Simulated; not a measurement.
# S8CuFeCr4, r2SCAN: a self-consistent calculation at fixed positions

Program: an electronic-structure code (development build), plane waves with its own PAW datasets. The cell is strained, with displaced atoms. It was generated, and needn't be a real material.

## Input

Lengths are in Å, energies in eV and positions fractional. Keys for the starting density, mixing and convergence are left out.

```yaml
crystal:
  lattice:
    - [-0.17192, 5.031974, 5.209361]
    - [4.815957, -0.031062, 5.068503]
    - [4.868502, 4.943661, -0.083607]
  atoms:
    - { symbol: S, position: [0.614599, 0.615113, 0.617049] }
    - { symbol: S, position: [0.155572, 0.61572, 0.610407] }
    - { symbol: S, position: [0.618069, 0.613707, 0.154182] }
    - { symbol: S, position: [0.614561, 0.157381, 0.616676] }
    - { symbol: S, position: [0.129354, 0.131474, 0.135368] }
    - { symbol: S, position: [0.603189, 0.134968, 0.129548] }
    - { symbol: S, position: [0.127974, 0.13063, 0.609132] }
    - { symbol: S, position: [0.140361, 0.601901, 0.128394] }
    - { symbol: Cu, position: [0.743527, 0.745619, 0.750248] }
    - { symbol: Fe, position: [0.001239, 0.999307, 0.985917] }
    - { symbol: Cr, position: [0.377866, 0.370731, 0.376553] }
    - { symbol: Cr, position: [0.869979, 0.378717, 0.377563] }
    - { symbol: Cr, position: [0.373924, 0.37879, 0.87385] }
    - { symbol: Cr, position: [0.369971, 0.87459, 0.377919] }
kpoints:
  mp_grid: { grid: [3, 3, 3], shift: [0.5, 0.5, 0.5] }
magnetization:
  spin_polarized: false
scf:
  occupations: { method: fermi_dirac }
  lower_state_search: "off"
hamiltonian:
  pseudopotentials: { kind: paw }
  xc: r2scan
basis:
  ecutwfc: 500
```

## Result

- Free energy: -31897.6451 eV per cell, -2278.4032 eV per atom (its zero depends on the PAW datasets)
- Energy extrapolated to zero smearing: -31897.3079 eV per cell
- Valence electrons: 139
- k-points at the start of the run: 14
- Spin: not polarised

Electrons near each atom are the smooth valence density's integral over a sphere (radii in Å: S 1.32, Cu 1.40, Fe 1.40, Cr 1.40). The spheres may overlap, only waves up to 11 Å⁻¹ are summed, and the values aren't ionic charges.

| Atom | Electrons |
|---|---|
| S 1 | 5.44 |
| S 2 | 5.39 |
| S 3 | 5.39 |
| S 4 | 5.41 |
| S 5 | 5.38 |
| S 6 | 5.38 |
| S 7 | 5.45 |
| S 8 | 5.42 |
| Cu 9 | 18.55 |
| Fe 10 | 15.66 |
| Cr 11 | 13.35 |
| Cr 12 | 13.30 |
| Cr 13 | 13.35 |
| Cr 14 | 13.31 |

Long-wave Fourier components of the smooth valence density, as the integral over the cell of the density times exp(-iG·r), in electrons:

| h k l | d, Å | Re | Im |
|---|---|---|---|
| 1 0 0 | 5.967 | -6.12 | -2.13 |
| 0 0 1 | 5.827 | -5.52 | -0.13 |
| 0 1 0 | 5.752 | -5.98 | -1.85 |
| 1 1 1 | 5.700 | -3.98 | 3.17 |
| 1 1 0 | 5.177 | -1.23 | -1.24 |
| 1 0 1 | 5.002 | -2.29 | 0.42 |
| 0 1 1 | 4.924 | -2.67 | 0.83 |
| 1 0 -1 | 3.649 | 28.3 | -0.63 |
| 2 1 1 | 3.616 | 28.2 | 2.64 |
| 0 1 -1 | 3.579 | 28.2 | -0.39 |
| 1 -1 0 | 3.551 | 28.2 | -0.88 |
| 1 2 1 | 3.491 | 27.9 | 1.64 |
| 1 1 2 | 3.468 | 27.6 | 3.38 |
| 2 1 0 | 3.153 | 26.5 | -28.9 |

This state isn't known to be the ground state. Spin polarisation was switched off, and a magnetic state may lie much lower.
